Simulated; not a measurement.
# F12Ti2Ag2, PBE: a self-consistent calculation at fixed positions

Program: an electronic-structure code (development build), plane waves with its own PAW datasets. The cell is a slab in vacuum. It was generated, and needn't be a real material.

## Input

Lengths are in Å, energies in eV and positions fractional. Keys for the starting density, mixing and convergence are left out.

```yaml
crystal:
  lattice:
    - [5.452289, 0.0, 0.0]
    - [-2.521355, -4.568771, 0.0]
    - [0.0, 0.0, 24.92100938]
  atoms:
    - { symbol: F, position: [0.759446, 0.564885, 0.33233154] }
    - { symbol: F, position: [0.129711, 0.260721, 0.51755411] }
    - { symbol: F, position: [0.497032, 0.194183, 0.43943781] }
    - { symbol: F, position: [0.872928, 0.949831, 0.6315163] }
    - { symbol: Ti, position: [0.809086, 0.236286, 0.48358703] }
    - { symbol: Ti, position: [0.173522, 0.935103, 0.66809849] }
    - { symbol: F, position: [0.203967, 0.245147, 0.33380481] }
    - { symbol: F, position: [0.563293, 0.940604, 0.52413524] }
    - { symbol: F, position: [0.063844, 0.551302, 0.43675837] }
    - { symbol: F, position: [0.435281, 0.235268, 0.62250116] }
    - { symbol: F, position: [0.464936, 0.836237, 0.33190152] }
    - { symbol: F, position: [0.800943, 0.523189, 0.52741182] }
    - { symbol: F, position: [0.831602, 0.923358, 0.43330279] }
    - { symbol: F, position: [0.158676, 0.635411, 0.62829007] }
    - { symbol: Ag, position: [0.11135, 0.861964, 0.38979755] }
    - { symbol: Ag, position: [0.486986, 0.561939, 0.57889943] }
kpoints:
  mp_grid: { grid: [4, 4, 1], shift: [0.5, 0.5, 0.0] }
magnetization:
  spin_polarized: false
scf:
  occupations: { method: fermi_dirac }
hamiltonian:
  pseudopotentials: { kind: paw }
  xc: pbe
basis:
  ecutwfc: 420
efield:
  axis: 3
  dipole_correction: true
```

## Result

- Free energy: -29875.3072 eV per cell, -1867.2067 eV per atom (its zero depends on the PAW datasets)
- Energy extrapolated to zero smearing: -29875.0326 eV per cell
- Valence electrons: 146
- k-points at the start of the run: 8
- Spin: not polarised

Electrons near each atom are the smooth valence density's integral over a sphere (radii in Å: F 0.96, Ti 1.40, Ag 1.40). The spheres may overlap, only waves up to 11 Å⁻¹ are summed, and the values aren't ionic charges.

| Atom | Electrons |
|---|---|
| F 1 | 6.39 |
| F 2 | 6.69 |
| F 3 | 6.66 |
| F 4 | 6.65 |
| Ti 5 | 12.00 |
| Ti 6 | 11.37 |
| F 7 | 6.40 |
| F 8 | 6.73 |
| F 9 | 6.74 |
| F 10 | 6.74 |
| F 11 | 6.37 |
| F 12 | 6.71 |
| F 13 | 6.67 |
| F 14 | 6.68 |
| Ag 15 | 17.90 |
| Ag 16 | 18.08 |

Long-wave Fourier components of the smooth valence density, as the integral over the cell of the density times exp(-iG·r), in electrons:

| h k l | d, Å | Re | Im |
|---|---|---|---|
| 0 0 1 | 24.921 | -114 | -2.38 |
| 0 0 2 | 12.460 | 42.0 | 1.26 |
| 0 0 3 | 8.307 | 17.0 | 2.49 |
| 0 0 4 | 6.230 | -31.2 | -3.73 |
| 0 0 5 | 4.984 | 10.7 | -0.79 |
| 1 0 0 | 4.774 | 4.99 | -8.55 |
| 1 0 1 | 4.688 | 1.05 | -6.72 |
| 1 0 -1 | 4.688 | -6.76 | 8.54 |
| 1 -1 0 | 4.589 | 7.38 | -14.5 |
| 0 1 0 | 4.569 | 5.80 | 10.1 |
| 1 -1 1 | 4.513 | -7.26 | 13.0 |
| 1 -1 -1 | 4.513 | 0.69 | 0.53 |
| 0 1 1 | 4.494 | 0.25 | -6.81 |
| 0 1 -1 | 4.494 | -2.55 | -0.65 |

This state isn't known to be the ground state.
